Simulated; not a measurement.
# SrGaHSi, LDA: a self-consistent calculation at fixed positions

Program: an electronic-structure code (development build), plane waves with its own PAW datasets. The cell is strained, with displaced atoms. It was generated, and needn't be a real material.

## Input

Lengths are in Å, energies in eV and positions fractional. Keys for the starting density, mixing and convergence are left out.

```yaml
crystal:
  lattice:
    - [2.17894, 3.731016, -0.050469]
    - [-2.088628, 3.678875, 0.019705]
    - [-0.083821, -0.021215, 5.014605]
  atoms:
    - { symbol: Sr, position: [0.028692, 0.985681, 0.016236] }
    - { symbol: Ga, position: [0.653087, 0.656771, 0.563028] }
    - { symbol: H, position: [0.664396, 0.680012, 0.912458] }
    - { symbol: Si, position: [0.283273, 0.356234, 0.433457] }
kpoints:
  mp_grid: { grid: [5, 5, 4], shift: [0.5, 0.0, 0.5] }
magnetization:
  spin_polarized: false
scf:
  occupations: { method: fermi_dirac }
  lower_state_search: "off"
hamiltonian:
  pseudopotentials: { kind: paw }
  xc: lda
basis:
  ecutwfc: 420
```

## Result

- Free energy: -7777.2143 eV per cell, -1944.3036 eV per atom (its zero depends on the PAW datasets)
- Energy extrapolated to zero smearing: -7777.2136 eV per cell
- Valence electrons: 28
- k-points at the start of the run: 50
- Spin: not polarised

Electrons near each atom are the smooth valence density's integral over a sphere (radii in Å: Sr 1.40, Ga 1.40, H 0.66, Si 1.40). The spheres may overlap, only waves up to 11 Å⁻¹ are summed, and the values aren't ionic charges.

| Atom | Electrons |
|---|---|
| Sr 1 | 8.05 |
| Ga 2 | 12.18 |
| H 3 | 0.64 |
| Si 4 | 3.24 |

Long-wave Fourier components of the smooth valence density, as its integral over the cell times exp(-iG·r), in electrons:

| h k l | d, Å | Re | Im |
|---|---|---|---|
| 0 0 1 | 5.012 | -4.80 | 2.96 |
| 1 0 0 | 3.735 | -0.91 | 6.11 |
| 1 1 0 | 3.704 | 0.37 | -9.16 |
| 0 1 0 | 3.658 | -1.35 | 8.19 |
| 1 0 -1 | 3.043 | 13.1 | -3.67 |
| 1 1 -1 | 2.990 | 4.02 | 7.78 |
| 0 1 1 | 2.990 | 5.95 | -7.53 |
| 1 1 1 | 2.968 | 11.7 | 4.50 |
| 1 0 1 | 2.949 | 5.36 | -8.75 |
| 0 1 -1 | 2.921 | 12.8 | -3.03 |
| 0 0 2 | 2.506 | 9.86 | -5.65 |
| 2 1 0 | 2.160 | 10.4 | 1.00 |
| 1 -1 0 | 2.132 | 10.4 | -0.43 |
| 1 2 0 | 2.115 | 10.2 | 1.43 |

This state isn't known to be the ground state.
